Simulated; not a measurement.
# Eu4Hg2Sr4, a composed functional: a self-consistent calculation at fixed positions

Program: an electronic-structure code (development build), plane waves with its own PAW datasets. The cell is a known structure type with other elements put in, at an estimated volume. It was generated, and needn't be a real material.

## Input

Lengths are in Å, energies in eV and positions fractional. Keys for the starting density, mixing and convergence are left out.

```yaml
crystal:
  lattice:
    - [4.671509, 0.0, 0.0]
    - [2.335755, -8.903677, 0.0]
    - [0.0, 0.0, -8.163764]
  atoms:
    - { symbol: Eu, position: [0.70535, 0.5893, 0.53265], spin: 7.0 }
    - { symbol: Eu, position: [0.29465, 0.4107, 0.03265], spin: -7.0 }
    - { symbol: Eu, position: [0.53542, 0.92916, 0.20223], spin: 7.0 }
    - { symbol: Eu, position: [0.46458, 0.07084, 0.70223], spin: -7.0 }
    - { symbol: Hg, position: [0.90593, 0.18814, 0.35003] }
    - { symbol: Hg, position: [0.09407, 0.81186, 0.85003] }
    - { symbol: Sr, position: [0.93936, 0.12128, 0.9999] }
    - { symbol: Sr, position: [0.06064, 0.87872, 0.4999] }
    - { symbol: Sr, position: [0.66727, 0.66546, 0.9285] }
    - { symbol: Sr, position: [0.33273, 0.33454, 0.4285] }
kpoints:
  mp_grid: { grid: [4, 2, 3], shift: [0.0, 0.5, 0.0] }
magnetization:
  spin_polarized: true
scf:
  occupations: { method: fermi_dirac, width: 0.0271 }
hamiltonian:
  pseudopotentials: { kind: paw }
  xc: { exchange: { pbe: 0.59, rpw86: 0.41 }, correlation: pbesol }
basis:
  ecutwfc: 420
```

## Result

- Free energy: -77205.2843 eV per cell, -7720.5284 eV per atom (its zero depends on the PAW datasets)
- Energy extrapolated to zero smearing: -77205.2750 eV per cell
- Valence electrons: 148
- k-points at the start of the run: 12
- Spin: collinear
- Total spin moment of the cell: about 0.0 μB

Electrons near each atom are the smooth valence density's integral over a sphere (radii in Å: Eu 1.40, Hg 1.40, Sr 1.40). The spheres may overlap, only waves up to 11 Å⁻¹ are summed, and the values aren't ionic charges. The spin moments are the program's own, from other spheres that don't overlap.

| Atom | Electrons | Spin moment, μB |
|---|---|---|
| Eu 1 | 14.84 | 7.02 |
| Eu 2 | 14.84 | -7.02 |
| Eu 3 | 14.88 | 6.94 |
| Eu 4 | 14.88 | -6.94 |
| Hg 5 | 18.81 | 0.00 |
| Hg 6 | 18.81 | 0.00 |
| Sr 7 | 8.21 | -0.05 |
| Sr 8 | 8.21 | 0.05 |
| Sr 9 | 8.26 | 0.00 |
| Sr 10 | 8.26 | 0.00 |

Long-wave Fourier components of the smooth valence density, as its integral over the cell times exp(-iG·r), in electrons:

| h k l | d, Å | Re | Im |
|---|---|---|---|
| 0 1 0 | 8.904 | 20.0 | 0.00 |
| 0 1 1 | 6.017 | -23.7 | 9.28 |
| 0 1 -1 | 6.017 | 23.7 | 9.28 |
| 1 0 0 | 4.519 | 0.53 | 0.00 |
| 1 1 0 | 4.519 | 0.52 | 0.00 |
| 0 2 0 | 4.452 | -1.78 | 0.00 |
| 0 0 2 | 4.082 | 12.7 | 15.7 |
| 1 0 1 | 3.953 | 9.40 | -16.7 |
| 1 0 -1 | 3.953 | -9.40 | -16.7 |
| 1 1 1 | 3.953 | -9.40 | 16.7 |
| 1 1 -1 | 3.953 | 9.40 | 16.7 |
| 0 2 1 | 3.909 | 9.15 | 17.1 |
| 0 2 -1 | 3.909 | -9.15 | 17.1 |
| 0 1 2 | 3.711 | -33.1 | 2.05 |

This state isn't known to be the ground state.
